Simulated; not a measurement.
# Cl8, r2SCAN: a self-consistent calculation at fixed positions

Program: an electronic-structure code (development build), plane waves with its own PAW datasets. The cell is disordered. It was generated, and needn't be a real material.

## Input

Lengths are in Å, energies in eV and positions fractional. Keys for the starting density, mixing and convergence are left out.

```yaml
crystal:
  lattice:
    - [7.318334, 0.356638, 1.011651]
    - [-0.697115, 5.218738, -0.203768]
    - [0.578186, -1.726941, 5.371143]
  atoms:
    - { symbol: Cl, position: [0.991357, 0.892411, 0.627339] }
    - { symbol: Cl, position: [0.633221, 0.970524, 0.131514] }
    - { symbol: Cl, position: [0.33565, 0.54604, 0.097917] }
    - { symbol: Cl, position: [0.027233, 0.211326, 0.276648] }
    - { symbol: Cl, position: [0.606641, 0.56549, 0.424089] }
    - { symbol: Cl, position: [0.950123, 0.618596, 0.056035] }
    - { symbol: Cl, position: [0.335554, 0.946497, 0.83527] }
    - { symbol: Cl, position: [0.679778, 0.270817, 0.755682] }
kpoints:
  mp_grid: { grid: [3, 4, 4], shift: [0.5, 0.5, 0.5] }
magnetization:
  spin_polarized: false
scf:
  occupations: { method: fermi_dirac }
  lower_state_search: "off"
hamiltonian:
  pseudopotentials: { kind: paw }
  xc: r2scan
basis:
  ecutwfc: 500
```

## Result

- Free energy: -8661.9440 eV per cell, -1082.7430 eV per atom (its zero depends on the PAW datasets)
- Energy extrapolated to zero smearing: -8661.7018 eV per cell
- Valence electrons: 56
- k-points at the start of the run: 24
- Spin: not polarised

Electrons near each atom are the smooth valence density's integral over a sphere (radii in Å: Cl 1.28). The spheres may overlap, only waves up to 11 Å⁻¹ are summed, and the values aren't ionic charges.

| Atom | Electrons |
|---|---|
| Cl 1 | 5.87 |
| Cl 2 | 5.87 |
| Cl 3 | 5.86 |
| Cl 4 | 5.87 |
| Cl 5 | 5.86 |
| Cl 6 | 5.85 |
| Cl 7 | 5.85 |
| Cl 8 | 5.86 |

Long-wave Fourier components of the smooth valence density, as its integral over the cell times exp(-iG·r), in electrons:

| h k l | d, Å | Re | Im |
|---|---|---|---|
| 1 0 0 | 7.222 | 0.20 | 4.57 |
| 0 0 1 | 5.204 | 6.62 | -2.86 |
| 0 1 0 | 4.932 | 1.13 | 2.86 |
| 1 0 1 | 4.685 | -1.82 | -6.01 |
| 0 1 -1 | 4.411 | -0.54 | -5.00 |
| 1 -1 1 | 4.108 | 3.09 | -3.04 |
| 1 -1 0 | 4.099 | -0.87 | -0.72 |
| 1 1 0 | 4.047 | 4.97 | -0.85 |
| 1 0 -1 | 3.874 | -2.19 | -2.58 |
| 2 0 0 | 3.611 | 5.42 | -2.59 |
| 1 1 -1 | 3.495 | -5.88 | -0.60 |
| 2 0 1 | 3.287 | -7.14 | 2.20 |
| 0 1 1 | 3.091 | -0.22 | 6.99 |
| 2 -1 1 | 3.079 | -0.71 | -4.23 |

This state isn't known to be the ground state.
